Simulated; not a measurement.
# Mo2Cd2O8, PBE +U: a self-consistent calculation at fixed positions

Program: an electronic-structure code (development build), plane waves with its own PAW datasets. The cell matches entry 1001800 of the Crystallography Open Database, at 1.017 times its volume per atom.

## Input

Lengths are in Å, energies in eV and positions fractional. Keys for the starting density, mixing and convergence are left out.

```yaml
crystal:
  lattice:
    - [-2.59269847, 2.59269847, 5.629917]
    - [2.59269847, -2.59269847, 5.629917]
    - [2.59269847, 2.59269847, -5.629917]
  atoms:
    - { symbol: Mo, position: [0.375, 0.125, 0.25] }
    - { symbol: Mo, position: [0.625, 0.875, 0.75] }
    - { symbol: Cd, position: [0.875, 0.625, 0.25] }
    - { symbol: Cd, position: [0.125, 0.375, 0.75] }
    - { symbol: O, position: [0.1331, 0.2821, 0.331] }
    - { symbol: O, position: [0.7821, 0.9511, 0.149] }
    - { symbol: O, position: [0.4511, 0.8021, 0.169] }
    - { symbol: O, position: [0.3021, 0.6331, 0.351] }
    - { symbol: O, position: [0.8669, 0.7179, 0.669] }
    - { symbol: O, position: [0.2179, 0.0489, 0.851] }
    - { symbol: O, position: [0.5489, 0.1979, 0.831] }
    - { symbol: O, position: [0.6979, 0.3669, 0.649] }
kpoints:
  mp_grid: { grid: [4, 4, 5], shift: [0.5, 0.5, 0.0] }
magnetization:
  spin_polarized: true
scf:
  occupations: { method: fermi_dirac }
hamiltonian:
  pseudopotentials: { kind: paw }
  xc: pbe
  hubbard:
    projectors: all-electron-ortho-atomic
    sites: [{ species: Mo, l: d, u_eff: 1.12 }]
basis:
  ecutwfc: 420
```

## Result

- Free energy: -30958.5656 eV per cell, -2579.8805 eV per atom (its zero depends on the PAW datasets)
- Energy extrapolated to zero smearing: -30958.5656 eV per cell
- Valence electrons: 116
- k-points at the start of the run: 40
- Spin: collinear, with every site's spin moment under 0.01 μB

Electrons near each atom are the smooth valence density's integral over a sphere (radii in Å: Mo 1.40, Cd 1.40, O 0.95). The spheres may overlap, only waves up to 11 Å⁻¹ are summed, and the values aren't ionic charges.

| Atom | Electrons |
|---|---|
| Mo 1 | 14.50 |
| Mo 2 | 14.50 |
| Cd 3 | 18.48 |
| Cd 4 | 18.48 |
| O 5 | 5.76 |
| O 6 | 5.76 |
| O 7 | 5.76 |
| O 8 | 5.76 |
| O 9 | 5.76 |
| O 10 | 5.76 |
| O 11 | 5.76 |
| O 12 | 5.76 |

Long-wave Fourier components of the smooth valence density, as its integral over the cell times exp(-iG·r), in electrons:

| h k l | d, Å | Re | Im |
|---|---|---|---|
| 0 1 0 | 4.710 | -4.38 | 0.00 |
| 0 1 -1 | 4.710 | -4.38 | 0.00 |
| 1 0 0 | 4.710 | 4.38 | 0.00 |
| 1 0 -1 | 4.710 | -4.38 | 0.00 |
| 0 2 -1 | 3.072 | 43.2 | 0.00 |
| 1 1 0 | 3.072 | -43.2 | 0.00 |
| 1 1 -2 | 3.072 | 43.2 | 0.00 |
| 2 0 -1 | 3.072 | -43.2 | 0.00 |
| 1 2 -2 | 3.040 | -2.20 | 0.00 |
| 1 2 -1 | 3.040 | 2.20 | 0.00 |
| 2 1 -1 | 3.040 | 2.20 | 0.00 |
| 2 1 -2 | 3.040 | 2.20 | 0.00 |
| 2 2 -2 | 2.815 | -23.1 | 0.00 |
| 1 -1 1 | 2.593 | -14.4 | 0.00 |

This state isn't known to be the ground state.
